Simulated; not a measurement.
# Ni4Sn2S6, r2SCAN: a self-consistent calculation at fixed positions

Program: an electronic-structure code (development build), plane waves with its own PAW datasets. The cell is a known structure type with other elements put in, then strained and with its atoms displaced. It was generated, and needn't be a real material.

## Input

Lengths are in Å, energies in eV and positions fractional. Keys for the starting density, mixing and convergence are left out.

```yaml
crystal:
  lattice:
    - [3.092583, 5.60364, 0.081574]
    - [3.235752, -5.686326, -0.149649]
    - [2.178761, -0.153532, -6.366946]
  atoms:
    - { symbol: Ni, position: [0.064375, 0.90227, 0.967086] }
    - { symbol: Ni, position: [0.92066, 0.065394, 0.466936] }
    - { symbol: Ni, position: [0.741745, 0.270667, 0.948521] }
    - { symbol: Ni, position: [0.239975, 0.742312, 0.455798] }
    - { symbol: Sn, position: [0.455083, 0.617744, 0.943096] }
    - { symbol: Sn, position: [0.587831, 0.426426, 0.451136] }
    - { symbol: S, position: [0.833662, 0.0316, 0.835835] }
    - { symbol: S, position: [0.967925, 0.779285, 0.343572] }
    - { symbol: S, position: [0.638917, 0.121023, 0.354154] }
    - { symbol: S, position: [0.11344, 0.643041, 0.817099] }
    - { symbol: S, position: [0.458127, 0.269262, 0.880868] }
    - { symbol: S, position: [0.228008, 0.395938, 0.37296] }
kpoints:
  mp_grid: { grid: [4, 4, 3], shift: [0.5, 0.5, 0.0] }
magnetization:
  spin_polarized: false
scf:
  occupations: { method: fermi_dirac, width: 0.0423 }
  lower_state_search: "off"
hamiltonian:
  pseudopotentials: { kind: paw }
  xc: r2scan
basis:
  ecutwfc: 500
```

## Result

- Free energy: -40894.9286 eV per cell, -3407.9107 eV per atom (its zero depends on the PAW datasets)
- Energy extrapolated to zero smearing: -40894.8975 eV per cell
- Valence electrons: 136
- k-points at the start of the run: 24
- Spin: not polarised

Electrons near each atom are the smooth valence density's integral over a sphere (radii in Å: Ni 1.38, Sn 1.40, S 1.32). The spheres may overlap, only waves up to 11 Å⁻¹ are summed, and the values aren't ionic charges.

| Atom | Electrons |
|---|---|
| Ni 1 | 17.74 |
| Ni 2 | 18.20 |
| Ni 3 | 18.24 |
| Ni 4 | 17.83 |
| Sn 5 | 12.31 |
| Sn 6 | 12.56 |
| S 7 | 5.54 |
| S 8 | 5.73 |
| S 9 | 5.47 |
| S 10 | 5.46 |
| S 11 | 5.79 |
| S 12 | 5.81 |

Long-wave Fourier components of the smooth valence density, as its integral over the cell times exp(-iG·r), in electrons:

| h k l | d, Å | Re | Im |
|---|---|---|---|
| 0 0 1 | 6.339 | -1.45 | 1.82 |
| 1 -1 0 | 5.640 | -3.79 | -4.73 |
| 0 1 0 | 5.298 | 8.55 | 2.23 |
| 1 0 0 | 5.249 | 12.6 | 3.82 |
| 0 1 1 | 4.893 | 1.73 | -5.03 |
| 1 0 1 | 4.732 | -7.09 | 7.99 |
| 1 -1 -1 | 4.300 | -0.77 | -10.8 |
| 1 -1 1 | 4.133 | -0.50 | -14.1 |
| 1 0 -1 | 3.588 | 0.17 | 9.71 |
| 0 1 -1 | 3.552 | -2.64 | -4.28 |
| 0 1 2 | 3.200 | 9.54 | 3.16 |
| 1 -2 0 | 3.197 | 5.03 | 2.80 |
| 0 0 2 | 3.170 | 56.9 | 53.2 |
| 2 -1 0 | 3.165 | 4.02 | 0.58 |

This state isn't known to be the ground state.
